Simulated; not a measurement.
# Ag4P8, PBEsol with spin-orbit coupling: a self-consistent calculation at fixed positions

Program: an electronic-structure code (development build), plane waves with its own PAW datasets. The cell is strained, with displaced atoms. It was generated, and needn't be a real material.

## Input

Lengths are in Å, energies in eV and positions fractional. Keys for the starting density, mixing and convergence are left out.

```yaml
crystal:
  lattice:
    - [6.230796, 0.060816, 0.011684]
    - [0.049488, 5.140979, -0.041056]
    - [3.1271, -0.027716, 7.216231]
  atoms:
    - { symbol: Ag, position: [0.756739, 0.428318, 0.396552] }
    - { symbol: Ag, position: [0.759786, 0.943495, 0.105724] }
    - { symbol: Ag, position: [0.270707, 0.553046, 0.59531] }
    - { symbol: Ag, position: [0.250676, 0.046292, 0.895444] }
    - { symbol: P, position: [0.565344, 0.766934, 0.701136] }
    - { symbol: P, position: [0.926341, 0.278045, 0.805629] }
    - { symbol: P, position: [0.418217, 0.226512, 0.300313] }
    - { symbol: P, position: [0.078986, 0.731988, 0.194687] }
    - { symbol: P, position: [0.834716, 0.100383, 0.584405] }
    - { symbol: P, position: [0.684752, 0.583224, 0.913082] }
    - { symbol: P, position: [0.205357, 0.896514, 0.402888] }
    - { symbol: P, position: [0.342368, 0.403508, 0.082246] }
kpoints:
  mp_grid: { grid: [3, 4, 3], shift: [0.5, 0.5, 0.0] }
magnetization:
  noncollinear: true
  spin_orbit: true
scf:
  occupations: { method: fermi_dirac }
hamiltonian:
  pseudopotentials: { kind: paw_fr }
  xc: pbesol
basis:
  ecutwfc: 420
```

## Result

- Free energy: -36018.4286 eV per cell, -3001.5357 eV per atom (its zero depends on the PAW datasets)
- Energy extrapolated to zero smearing: -36018.4266 eV per cell
- Valence electrons: 116
- k-points at the start of the run: 18
- Spin: spinor wavefunctions, with every site's spin moment under 0.01 μB

Electrons near each atom are the smooth valence density's integral over a sphere (radii in Å: Ag 1.40, P 1.39). The spheres may overlap, only waves up to 11 Å⁻¹ are summed, and the values aren't ionic charges.

| Atom | Electrons |
|---|---|
| Ag 1 | 18.10 |
| Ag 2 | 18.10 |
| Ag 3 | 18.12 |
| Ag 4 | 18.14 |
| P 5 | 4.62 |
| P 6 | 4.81 |
| P 7 | 4.85 |
| P 8 | 4.65 |
| P 9 | 4.64 |
| P 10 | 4.90 |
| P 11 | 4.78 |
| P 12 | 4.84 |

Long-wave Fourier components of the smooth valence density, as its integral over the cell times exp(-iG·r), in electrons:

| h k l | d, Å | Re | Im |
|---|---|---|---|
| 0 0 1 | 7.210 | -0.29 | -0.99 |
| 1 0 1 | 5.727 | 27.5 | -1.12 |
| 1 0 0 | 5.711 | -1.16 | -0.42 |
| 0 1 0 | 5.140 | 0.41 | -0.93 |
| 0 1 -1 | 4.217 | 37.7 | 2.00 |
| 0 1 1 | 4.154 | 36.2 | 1.47 |
| 1 1 0 | 3.867 | 6.75 | -1.16 |
| 1 1 1 | 3.847 | -7.63 | 0.43 |
| 1 0 2 | 3.812 | 0.44 | 0.22 |
| 1 -1 1 | 3.804 | 10.0 | -1.37 |
| 1 0 -1 | 3.799 | -24.6 | 2.26 |
| 1 -1 0 | 3.775 | 2.04 | 0.35 |
| 0 0 2 | 3.605 | 12.7 | 0.71 |
| 2 0 1 | 3.115 | 0.39 | -1.34 |

This state isn't known to be the ground state.
